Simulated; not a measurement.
# Re2O4, r2SCAN: a self-consistent calculation at fixed positions

Program: an electronic-structure code (development build), plane waves with its own PAW datasets. The cell is a known structure type with other elements put in, at an estimated volume. It was generated, and needn't be a real material.

## Input

Lengths are in Å, energies in eV and positions fractional. Keys for the starting density, mixing and convergence are left out.

```yaml
crystal:
  lattice:
    - [4.59972074, 0.0, 0.0]
    - [0.0, 4.59972074, 0.0]
    - [0.0, 0.0, 3.02363414]
  symmetry: { detect: false, time_reversal: true }
  atoms:
    - { symbol: Re, position: [0.0, 0.0, 0.0], spin: 3.0 }
    - { symbol: Re, position: [0.5, 0.5, 0.5], spin: 3.0 }
    - { symbol: O, position: [0.304, 0.304, 0.0] }
    - { symbol: O, position: [0.696, 0.696, 0.0] }
    - { symbol: O, position: [0.804, 0.196, 0.5] }
    - { symbol: O, position: [0.196, 0.804, 0.5] }
kpoints:
  mp_grid: { grid: [4, 4, 6], shift: [0.5, 0.5, 0.0] }
magnetization:
  spin_polarized: true
scf:
  occupations: { method: fermi_dirac, width: 0.0266 }
hamiltonian:
  pseudopotentials: { kind: paw }
  xc: r2scan
basis:
  ecutwfc: 500
```

## Result

- Free energy: -24034.0943 eV per cell, -4005.6824 eV per atom (its zero depends on the PAW datasets)
- Energy extrapolated to zero smearing: -24034.0914 eV per cell
- Valence electrons: 54
- k-points at the start of the run: 48
- Spin: collinear
- Total spin moment of the cell: about 0.0 μB

Electrons near each atom are the smooth valence density's integral over a sphere (radii in Å: Re 1.40, O 0.95). The spheres may overlap, only waves up to 11 Å⁻¹ are summed, and the values aren't ionic charges. The spin moments are the program's own, from other spheres that don't overlap.

| Atom | Electrons | Spin moment, μB |
|---|---|---|
| Re 1 | 14.35 | 1.09 |
| Re 2 | 14.35 | -1.09 |
| O 3 | 5.90 | -0.06 |
| O 4 | 5.90 | -0.06 |
| O 5 | 5.90 | 0.06 |
| O 6 | 5.90 | 0.06 |

Long-wave Fourier components of the smooth valence density, as its integral over the cell times exp(-iG·r), in electrons:

| h k l | d, Å | Re | Im |
|---|---|---|---|
| 1 1 0 | 3.252 | 19.5 | 0.00 |
| 1 -1 0 | 3.252 | 19.5 | 0.00 |
| 0 1 1 | 2.527 | 8.13 | 0.00 |
| 0 1 -1 | 2.527 | 8.13 | 0.00 |
| 1 0 1 | 2.527 | 8.13 | 0.00 |
| 1 0 -1 | 2.527 | 8.13 | 0.00 |
| 0 2 0 | 2.300 | 0.59 | 0.00 |
| 2 0 0 | 2.300 | 0.59 | 0.00 |
| 1 1 1 | 2.215 | -12.3 | 0.00 |
| 1 1 -1 | 2.215 | -12.3 | 0.00 |
| 1 -1 1 | 2.215 | 12.3 | 0.00 |
| 1 -1 -1 | 2.215 | 12.3 | 0.00 |
| 1 2 0 | 2.057 | 7.53 | 0.00 |
| 1 -2 0 | 2.057 | -7.53 | 0.00 |

This state isn't known to be the ground state.
